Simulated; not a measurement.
# Bi2CaC2O8, a composed functional: a self-consistent calculation at fixed positions

Program: an electronic-structure code (development build), plane waves with its own PAW datasets. The cell matches entry 9004678 of the Crystallography Open Database, at 1.043 times its volume per atom. It carries a charge of +2 e.

## Input

Lengths are in Å, energies in eV and positions fractional. Keys for the starting density, mixing and convergence are left out.

```yaml
crystal:
  lattice:
    - [-1.9130045, 1.91366365, 11.01591234]
    - [1.9130045, -1.91366365, 11.01591234]
    - [1.9130045, 1.91366365, -11.01591234]
  atoms:
    - { symbol: Bi, position: [0.69085, 0.69085, 0.0] }
    - { symbol: Bi, position: [0.30915, 0.30915, 0.0] }
    - { symbol: Ca, position: [0.5, 0.5, 0.0] }
    - { symbol: C, position: [0.9107, 0.9107, 0.0] }
    - { symbol: C, position: [0.0893, 0.0893, 0.0] }
    - { symbol: O, position: [0.2558, 0.7558, 0.5] }
    - { symbol: O, position: [0.7442, 0.2442, 0.5] }
    - { symbol: O, position: [0.6449, 0.9379, 0.707] }
    - { symbol: O, position: [0.2309, 0.9379, 0.293] }
    - { symbol: O, position: [0.3551, 0.0621, 0.293] }
    - { symbol: O, position: [0.7691, 0.0621, 0.707] }
    - { symbol: O, position: [0.8498, 0.8498, 0.0] }
    - { symbol: O, position: [0.1502, 0.1502, 0.0] }
kpoints:
  mp_grid: { grid: [5, 5, 7], shift: [0.5, 0.5, 0.5] }
magnetization:
  spin_polarized: false
scf:
  occupations: { method: fermi_dirac }
  lower_state_search: "off"
hamiltonian:
  pseudopotentials: { kind: paw }
  xc: { exchange: { rpbe: 0.69, rpw86: 0.31 }, correlation: lda }
total_charge: 2
basis:
  ecutwfc: 420
```

## Result

- Free energy: -32062.9743 eV per cell, -2466.3826 eV per atom (its zero depends on the PAW datasets)
- Energy extrapolated to zero smearing: -32062.9272 eV per cell
- Valence electrons: 94
- k-points at the start of the run: 88
- Spin: not polarised

Electrons near each atom are the smooth valence density's integral over a sphere (radii in Å: Bi 1.40, Ca 1.40, C 1.06, O 0.95). The spheres may overlap, only waves up to 11 Å⁻¹ are summed, and the values aren't ionic charges.

| Atom | Electrons |
|---|---|
| Bi 1 | 12.50 |
| Bi 2 | 12.50 |
| Ca 3 | 8.33 |
| C 4 | 5.84 |
| C 5 | 5.84 |
| O 6 | 5.65 |
| O 7 | 5.65 |
| O 8 | 6.00 |
| O 9 | 6.00 |
| O 10 | 6.00 |
| O 11 | 6.00 |
| O 12 | 5.84 |
| O 13 | 5.84 |

Long-wave Fourier components of the smooth valence density, as the integral over the cell of the density times exp(-iG·r), in electrons:

| h k l | d, Å | Re | Im |
|---|---|---|---|
| 1 1 -1 | 11.016 | -6.96 | 0.00 |
| 2 2 -2 | 5.508 | 8.29 | 0.00 |
| 0 1 -1 | 3.771 | -8.70 | 0.00 |
| 1 0 0 | 3.771 | -8.70 | 0.00 |
| 0 1 0 | 3.770 | 15.6 | 0.00 |
| 1 0 -1 | 3.770 | 15.6 | 0.00 |
| 3 3 -3 | 3.672 | -1.72 | 0.00 |
| 1 2 -2 | 3.394 | -0.95 | 0.00 |
| 2 1 -1 | 3.394 | -0.95 | 0.00 |
| 1 2 -1 | 3.393 | 6.47 | 0.00 |
| 2 1 -2 | 3.393 | 6.47 | 0.00 |
| 2 3 -3 | 2.889 | -23.5 | 0.00 |
| 3 2 -2 | 2.889 | -23.5 | 0.00 |
| 2 3 -2 | 2.889 | -28.1 | 0.00 |

This state isn't known to be the ground state.
